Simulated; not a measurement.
# I5Au2, LDA: a self-consistent calculation at fixed positions

Program: an electronic-structure code (development build), plane waves with its own PAW datasets. The cell is a crystal's, with a point defect. It was generated, and needn't be a real material.

## Input

Lengths are in Å, energies in eV and positions fractional. Keys for the starting density, mixing and convergence are left out.

```yaml
crystal:
  lattice:
    - [6.827115, 0.093603, 0.036445]
    - [0.093603, 6.84997, -0.038399]
    - [0.036445, -0.038399, 7.080641]
  atoms:
    - { symbol: I, position: [0.294347, 0.984567, 0.496135] }
    - { symbol: I, position: [0.48277, 0.776477, 0.021176] }
    - { symbol: I, position: [0.729062, 0.989483, 0.481644] }
    - { symbol: I, position: [0.511838, 0.192037, 0.978886] }
    - { symbol: I, position: [0.971535, 0.476341, 0.746486] }
    - { symbol: Au, position: [0.024489, 0.018651, 0.003781] }
    - { symbol: Au, position: [0.501928, 0.519786, 0.550953] }
kpoints:
  mp_grid: { grid: [3, 3, 3], shift: [0.5, 0.0, 0.5] }
magnetization:
  spin_polarized: false
scf:
  occupations: { method: methfessel_paxton, width: 0.1645 }
  lower_state_search: "off"
hamiltonian:
  pseudopotentials: { kind: paw }
  xc: lda
basis:
  ecutwfc: 420
```

## Result

- Free energy: -62501.8549 eV per cell, -8928.8364 eV per atom (its zero depends on the PAW datasets)
- Energy extrapolated to zero smearing: -62501.8544 eV per cell
- Valence electrons: 123
- k-points at the start of the run: 14
- Spin: not polarised

Electrons near each atom are the smooth valence density's integral over a sphere (radii in Å: I 1.40, Au 1.40). The spheres may overlap, only waves up to 11 Å⁻¹ are summed, and the values aren't ionic charges.

| Atom | Electrons |
|---|---|
| I 1 | 14.92 |
| I 2 | 14.93 |
| I 3 | 14.93 |
| I 4 | 14.92 |
| I 5 | 14.89 |
| Au 6 | 17.45 |
| Au 7 | 17.45 |

Long-wave Fourier components of the smooth valence density, as its integral over the cell times exp(-iG·r), in electrons:

| h k l | d, Å | Re | Im |
|---|---|---|---|
| 0 0 1 | 7.080 | 0.29 | 18.2 |
| 0 1 0 | 6.848 | 23.0 | 1.13 |
| 1 0 0 | 6.825 | -21.4 | 0.24 |
| 0 1 -1 | 4.950 | 5.62 | 15.2 |
| 1 0 1 | 4.940 | 7.10 | 5.01 |
| 1 1 0 | 4.902 | 7.69 | -11.3 |
| 0 1 1 | 4.895 | 15.5 | -25.4 |
| 1 0 -1 | 4.888 | 10.3 | -11.8 |
| 1 -1 0 | 4.769 | 2.04 | 2.45 |
| 1 1 -1 | 4.031 | -1.42 | 5.33 |
| 1 1 1 | 4.029 | 3.42 | -9.89 |
| 1 -1 1 | 3.984 | 1.90 | -10.3 |
| 1 -1 -1 | 3.928 | -6.07 | 6.05 |
| 0 0 2 | 3.540 | 56.7 | -5.92 |

This state isn't known to be the ground state.
